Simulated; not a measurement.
# RuAu, PBE +U: a self-consistent calculation at fixed positions

Program: an electronic-structure code (development build), plane waves with its own PAW datasets. The cell is a known structure type with other elements put in, then strained and with its atoms displaced. It was generated, and needn't be a real material.

## Input

Lengths are in Å, energies in eV and positions fractional. Keys for the starting density, mixing and convergence are left out.

```yaml
crystal:
  lattice:
    - [0.143323, 2.629408, 2.607849]
    - [2.596341, 0.119418, 2.631754]
    - [2.667383, 2.724355, 0.048376]
  atoms:
    - { symbol: Ru, position: [0.046453, 0.996779, 0.952196], spin: 2, spin_axis: [0.03867, 0.70948, 0.70366] }
    - { symbol: Au, position: [0.499431, 0.471436, 0.504054] }
kpoints:
  mp_grid: { grid: [6, 6, 6], shift: [0.0, 0.0, 0.5] }
magnetization:
  noncollinear: true
  spin_orbit: false
scf:
  occupations: { method: fermi_dirac }
hamiltonian:
  pseudopotentials: { kind: paw }
  xc: pbe
  hubbard:
    projectors: all-electron-ortho-atomic
    sites: [{ species: Ru, l: d, u_eff: 1.58 }]
basis:
  ecutwfc: 420
```

## Result

- Free energy: -19024.1345 eV per cell, -9512.0673 eV per atom (its zero depends on the PAW datasets)
- Energy extrapolated to zero smearing: -19024.0992 eV per cell
- Valence electrons: 35
- k-points at the start of the run: 216
- Spin: spinor wavefunctions
- Total spin moment of the cell: about (0.1, 1.5, 1.5) μB

Electrons near each atom are the smooth valence density's integral over a sphere (radii in Å: Ru 1.40, Au 1.40). The spheres may overlap, only waves up to 11 Å⁻¹ are summed, and the values aren't ionic charges. The spin moments are the program's own, under a smooth weight round each atom that overlaps its neighbours', so an atom can show some of a neighbour's spin and they needn't add up to the total.

| Atom | Electrons | Spin moment (x, y, z), μB |
|---|---|---|
| Ru 1 | 15.14 | 0.06, 1.11, 1.10 |
| Au 2 | 18.18 | 0.01, 0.17, 0.16 |

Eigenvalues of the Hubbard occupation matrices (spin and orbital together):

- Ru 1 4d: 0.31 0.32 0.68 0.69 0.71 0.84 0.86 0.96 0.98 0.98

Long-wave Fourier components of the smooth valence density, as its integral over the cell times exp(-iG·r), in electrons:

| h k l | d, Å | Re | Im |
|---|---|---|---|
| 1 1 1 | 3.111 | -1.96 | -1.61 |
| 0 0 1 | 3.034 | -2.53 | 3.18 |
| 0 1 0 | 2.925 | -1.82 | -1.85 |
| 1 0 0 | 2.888 | -2.37 | -2.73 |
| 1 0 1 | 2.610 | 18.5 | -0.15 |
| 1 1 0 | 2.595 | 17.9 | -0.38 |
| 0 1 1 | 2.553 | 17.5 | 4.08 |
| 1 1 2 | 1.905 | 11.4 | 2.56 |
| 2 1 1 | 1.847 | 10.9 | -0.35 |
| 1 2 1 | 1.845 | 10.8 | 2.26 |
| 0 1 -1 | 1.833 | 10.6 | -0.15 |
| 1 0 -1 | 1.795 | 9.70 | -2.49 |
| 1 -1 0 | 1.754 | 9.79 | -2.38 |
| 2 1 2 | 1.615 | -0.66 | -0.50 |

This state isn't known to be the ground state.
